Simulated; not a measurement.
# Fe4O6, HSE06: a self-consistent calculation at fixed positions

Program: an electronic-structure code (development build), plane waves with its own PAW datasets. The cell is strained, with displaced atoms. It was generated, and needn't be a real material.

## Input

Lengths are in Å, energies in eV and positions fractional. Keys for the starting density, mixing and convergence are left out.

```yaml
crystal:
  lattice:
    - [0.003013, 5.108362, -0.009438]
    - [3.511124, 0.009867, -4.20068]
    - [-1.351597, -2.547184, -4.205809]
  atoms:
    - { symbol: Fe, position: [0.140036, 0.566721, 0.282484] }
    - { symbol: Fe, position: [0.358615, 0.940846, 0.69452] }
    - { symbol: Fe, position: [0.84996, 0.439571, 0.710647] }
    - { symbol: Fe, position: [0.644796, 0.066202, 0.288506] }
    - { symbol: O, position: [0.56522, 0.243572, 0.506918] }
    - { symbol: O, position: [0.431217, 0.75791, 0.494493] }
    - { symbol: O, position: [0.240674, 0.24848, 0.800975] }
    - { symbol: O, position: [0.940331, 0.251763, 0.186323] }
    - { symbol: O, position: [0.753232, 0.765632, 0.195432] }
    - { symbol: O, position: [0.054911, 0.753843, 0.798955] }
kpoints:
  mp_grid: { grid: [3, 2, 3], shift: [0, 0, 0] }
magnetization:
  spin_polarized: false
scf:
  occupations: { method: fermi_dirac }
hamiltonian:
  pseudopotentials: { kind: paw }
  xc: hse06
basis:
  ecutwfc: 420
```

## Result

The hybrid ran on the mesh above. Its free energy and density were then corrected to a 4×4×5 mesh, by adding the change that a PBE run showed between the two meshes.

- Free energy: -21309.4385 eV per cell, -2130.9438 eV per atom (its zero depends on the PAW datasets)
- Valence electrons: 100
- k-points at the start of the run: 10
- Spin: not polarised

Electrons near each atom are the smooth valence density's integral over a sphere (radii in Å: Fe 1.40, O 0.95). The spheres may overlap, only waves up to 11 Å⁻¹ are summed, and the values aren't ionic charges.

| Atom | Electrons |
|---|---|
| Fe 1 | 15.79 |
| Fe 2 | 15.90 |
| Fe 3 | 15.89 |
| Fe 4 | 15.88 |
| O 5 | 5.65 |
| O 6 | 5.65 |
| O 7 | 5.63 |
| O 8 | 5.66 |
| O 9 | 5.64 |
| O 10 | 5.64 |

Long-wave Fourier components of the smooth valence density, as its integral over the cell times exp(-iG·r), in electrons:

| h k l | d, Å | Re | Im |
|---|---|---|---|
| 0 1 0 | 4.626 | 1.15 | -0.09 |
| 1 0 0 | 4.220 | 0.50 | 0.74 |
| 1 0 -1 | 4.214 | 1.63 | 1.18 |
| 0 1 1 | 4.208 | -1.04 | -1.07 |
| 0 0 1 | 3.736 | -16.0 | -0.28 |
| 1 1 0 | 3.733 | -15.9 | 0.48 |
| 1 -1 -1 | 3.720 | -14.9 | 0.42 |
| 1 1 -1 | 2.734 | -34.5 | 1.41 |
| 1 -1 0 | 2.732 | -35.5 | -0.77 |
| 0 2 1 | 2.724 | -33.5 | 0.16 |
| 1 1 1 | 2.557 | 29.8 | 0.85 |
| 2 0 -1 | 2.554 | 29.2 | -0.88 |
| 1 -1 -2 | 2.550 | 28.6 | -1.96 |
| 0 1 -1 | 2.355 | -1.98 | -0.07 |

This state isn't known to be the ground state.
